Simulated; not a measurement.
# Se4CrNb2, PBE: a self-consistent calculation at fixed positions

Program: an electronic-structure code (development build), plane waves with its own PAW datasets. The cell is strained, with displaced atoms. It was generated, and needn't be a real material.

## Input

Lengths are in Å, energies in eV and positions fractional. Keys for the starting density, mixing and convergence are left out.

```yaml
crystal:
  lattice:
    - [0.006463, 3.454674, 0.00394]
    - [3.736459, -1.713739, 5.498752]
    - [2.940298, -0.000574, -5.557846]
  atoms:
    - { symbol: Se, position: [0.611284, 0.242159, 0.952098] }
    - { symbol: Se, position: [0.370981, 0.7397, 0.023491] }
    - { symbol: Cr, position: [0.993329, 0.001983, 0.017516] }
    - { symbol: Se, position: [0.913199, 0.792813, 0.551466] }
    - { symbol: Se, position: [0.056204, 0.189376, 0.462749] }
    - { symbol: Nb, position: [0.262287, 0.50255, 0.31586] }
    - { symbol: Nb, position: [0.734107, 0.49122, 0.681002] }
kpoints:
  mp_grid: { grid: [5, 3, 3], shift: [0.0, 0.0, 0.5] }
magnetization:
  spin_polarized: false
scf:
  occupations: { method: fermi_dirac }
  lower_state_search: "off"
hamiltonian:
  pseudopotentials: { kind: paw }
  xc: pbe
basis:
  ecutwfc: 420
```

## Result

- Free energy: -34362.6864 eV per cell, -4908.9552 eV per atom (its zero depends on the PAW datasets)
- Energy extrapolated to zero smearing: -34362.5757 eV per cell
- Valence electrons: 104
- k-points at the start of the run: 23
- Spin: not polarised

Electrons near each atom are the smooth valence density's integral over a sphere (radii in Å: Se 1.40, Cr 1.40, Nb 1.40). The spheres may overlap, only waves up to 11 Å⁻¹ are summed, and the values aren't ionic charges.

| Atom | Electrons |
|---|---|
| Se 1 | 15.17 |
| Se 2 | 15.25 |
| Cr 3 | 13.57 |
| Se 4 | 15.36 |
| Se 5 | 15.30 |
| Nb 6 | 11.50 |
| Nb 7 | 11.61 |

Long-wave Fourier components of the smooth valence density, as its integral over the cell times exp(-iG·r), in electrons:

| h k l | d, Å | Re | Im |
|---|---|---|---|
| 0 1 0 | 5.878 | -0.18 | -0.08 |
| 0 0 1 | 5.556 | 3.76 | 1.86 |
| 0 1 -1 | 5.532 | 12.4 | 1.27 |
| 0 1 1 | 3.333 | 8.49 | -0.53 |
| 1 0 0 | 3.318 | 12.5 | 1.48 |
| 0 2 -1 | 3.318 | 3.50 | 3.20 |
| 1 -1 0 | 3.311 | 11.2 | 1.19 |
| 0 1 -2 | 3.144 | 4.21 | 2.19 |
| 1 0 -1 | 3.028 | -6.10 | -0.58 |
| 1 -1 1 | 3.027 | 0.29 | -1.28 |
| 0 2 0 | 2.939 | -16.0 | -4.08 |
| 0 0 2 | 2.778 | 36.4 | -0.84 |
| 0 2 -2 | 2.766 | -38.5 | -1.81 |
| 1 0 1 | 2.698 | -38.8 | -4.15 |

This state isn't known to be the ground state.
